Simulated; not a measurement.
# ErSb, PBE +U: a self-consistent calculation at fixed positions

Program: an electronic-structure code (development build), plane waves with its own PAW datasets. The cell is a known structure type with other elements put in, at an estimated volume. It was generated, and needn't be a real material.

## Input

Lengths are in Å, energies in eV and positions fractional. Keys for the starting density, mixing and convergence are left out.

```yaml
crystal:
  lattice:
    - [0.0, 3.11092233, 3.11092233]
    - [3.11092233, 0.0, 3.11092233]
    - [3.11092233, 3.11092233, 0.0]
  symmetry: { detect: false, time_reversal: true }
  atoms:
    - { symbol: Er, position: [0.0, 0.0, 0.0], spin: 3.0 }
    - { symbol: Sb, position: [0.5, 0.5, 0.5] }
kpoints:
  mp_grid: { grid: [5, 5, 5], shift: [0.0, 0.0, 0.0] }
magnetization:
  spin_polarized: true
scf:
  occupations: { method: fermi_dirac, width: 0.1 }
hamiltonian:
  pseudopotentials: { kind: paw }
  xc: pbe
  hubbard:
    projectors: all-electron-ortho-atomic
    sites: [{ species: Er, l: f, u_eff: 2.61 }]
basis:
  ecutwfc: 420
```

## Result

- Free energy: -18573.3748 eV per cell, -9286.6874 eV per atom (its zero depends on the PAW datasets)
- Energy extrapolated to zero smearing: -18573.3372 eV per cell
- Valence electrons: 37
- k-points at the start of the run: 63
- Spin: collinear
- Total spin moment of the cell: about 2.8 μB

Electrons near each atom are the smooth valence density's integral over a sphere (radii in Å: Er 1.40, Sb 1.40). The spheres may overlap, only waves up to 11 Å⁻¹ are summed, and the values aren't ionic charges. The spin moments are the program's own, from other spheres that don't overlap.

| Atom | Electrons | Spin moment, μB |
|---|---|---|
| Er 1 | 19.82 | 2.73 |
| Sb 2 | 13.29 | -0.01 |

Eigenvalues of the Hubbard occupation matrices (spin up; spin down):

- Er 1 4f: 1.00 1.00 1.00 1.00 1.00 1.00 1.00; 0.01 0.01 0.28 1.00 1.00 1.00 1.00

Long-wave Fourier components of the smooth valence density, as its integral over the cell times exp(-iG·r), in electrons:

| h k l | d, Å | Re | Im |
|---|---|---|---|
| 1 1 1 | 3.592 | 5.73 | 0.00 |
| 0 0 1 | 3.592 | 5.73 | 0.00 |
| 0 1 0 | 3.592 | 5.73 | 0.00 |
| 1 0 0 | 3.592 | 5.73 | 0.00 |
| 0 1 1 | 3.111 | 23.9 | 0.00 |
| 1 0 1 | 3.111 | 23.9 | 0.00 |
| 1 1 0 | 3.111 | 23.9 | 0.00 |
| 1 1 2 | 2.200 | 17.8 | 0.00 |
| 1 -1 0 | 2.200 | 17.8 | 0.00 |
| 0 1 -1 | 2.200 | 17.8 | 0.00 |
| 1 0 -1 | 2.200 | 17.8 | 0.00 |
| 1 2 1 | 2.200 | 17.8 | 0.00 |
| 2 1 1 | 2.200 | 17.8 | 0.00 |
| 0 2 1 | 1.876 | 4.13 | 0.00 |

This state isn't known to be the ground state. An open f shell has many self-consistent states, and a run often ends in a higher one.
